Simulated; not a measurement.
# DySe2Li, PBE: a self-consistent calculation at fixed positions

Program: an electronic-structure code (development build), plane waves with its own PAW datasets. The cell is a known structure type with other elements put in, then strained and with its atoms displaced. It was generated, and needn't be a real material.

## Input

Lengths are in Å, energies in eV and positions fractional. Keys for the starting density, mixing and convergence are left out.

```yaml
crystal:
  lattice:
    - [1.83968, 3.197936, 0.03398]
    - [-1.941637, 3.256801, 0.135207]
    - [-0.181086, 0.174743, 7.416211]
  atoms:
    - { symbol: Dy, position: [0.997027, 0.01032, 0.000997] }
    - { symbol: Se, position: [0.335042, 0.328271, 0.232481] }
    - { symbol: Se, position: [0.671714, 0.651155, 0.762776] }
    - { symbol: Li, position: [0.981964, 0.024676, 0.491334] }
kpoints:
  mp_grid: { grid: [6, 5, 3], shift: [0.5, 0.5, 0.0] }
magnetization:
  spin_polarized: false
scf:
  occupations: { method: fermi_dirac }
  lower_state_search: "off"
hamiltonian:
  pseudopotentials: { kind: paw }
  xc: pbe
basis:
  ecutwfc: 420
```

## Result

- Free energy: -21750.3236 eV per cell, -5437.5809 eV per atom (its zero depends on the PAW datasets)
- Energy extrapolated to zero smearing: -21749.9544 eV per cell
- Valence electrons: 55
- k-points at the start of the run: 45
- Spin: not polarised

Electrons near each atom are the smooth valence density's integral over a sphere (radii in Å: Dy 1.40, Se 1.40, Li 1.40). The spheres may overlap, only waves up to 11 Å⁻¹ are summed, and the values aren't ionic charges.

| Atom | Electrons |
|---|---|
| Dy 1 | 18.01 |
| Se 2 | 15.15 |
| Se 3 | 15.12 |
| Li 4 | 2.42 |

Long-wave Fourier components of the smooth valence density, as its integral over the cell times exp(-iG·r), in electrons:

| h k l | d, Å | Re | Im |
|---|---|---|---|
| 0 0 1 | 7.402 | 18.4 | -0.21 |
| 0 0 2 | 3.701 | -7.88 | -0.68 |
| 0 1 0 | 3.301 | 3.10 | -1.98 |
| 1 1 0 | 3.223 | 4.17 | -1.17 |
| 1 0 0 | 3.217 | 3.92 | 0.70 |
| 0 1 1 | 3.095 | -8.86 | -2.33 |
| 1 1 1 | 3.009 | 29.0 | 0.37 |
| 1 0 -1 | 2.971 | 28.6 | -0.44 |
| 0 1 -1 | 2.941 | 27.8 | 0.50 |
| 1 0 1 | 2.931 | -8.96 | -0.02 |
| 1 1 -1 | 2.904 | -9.02 | -0.89 |
| 0 1 2 | 2.552 | 19.6 | -0.29 |
| 1 1 2 | 2.491 | 24.7 | 0.37 |
| 0 0 3 | 2.467 | 3.80 | -0.70 |

This state isn't known to be the ground state.
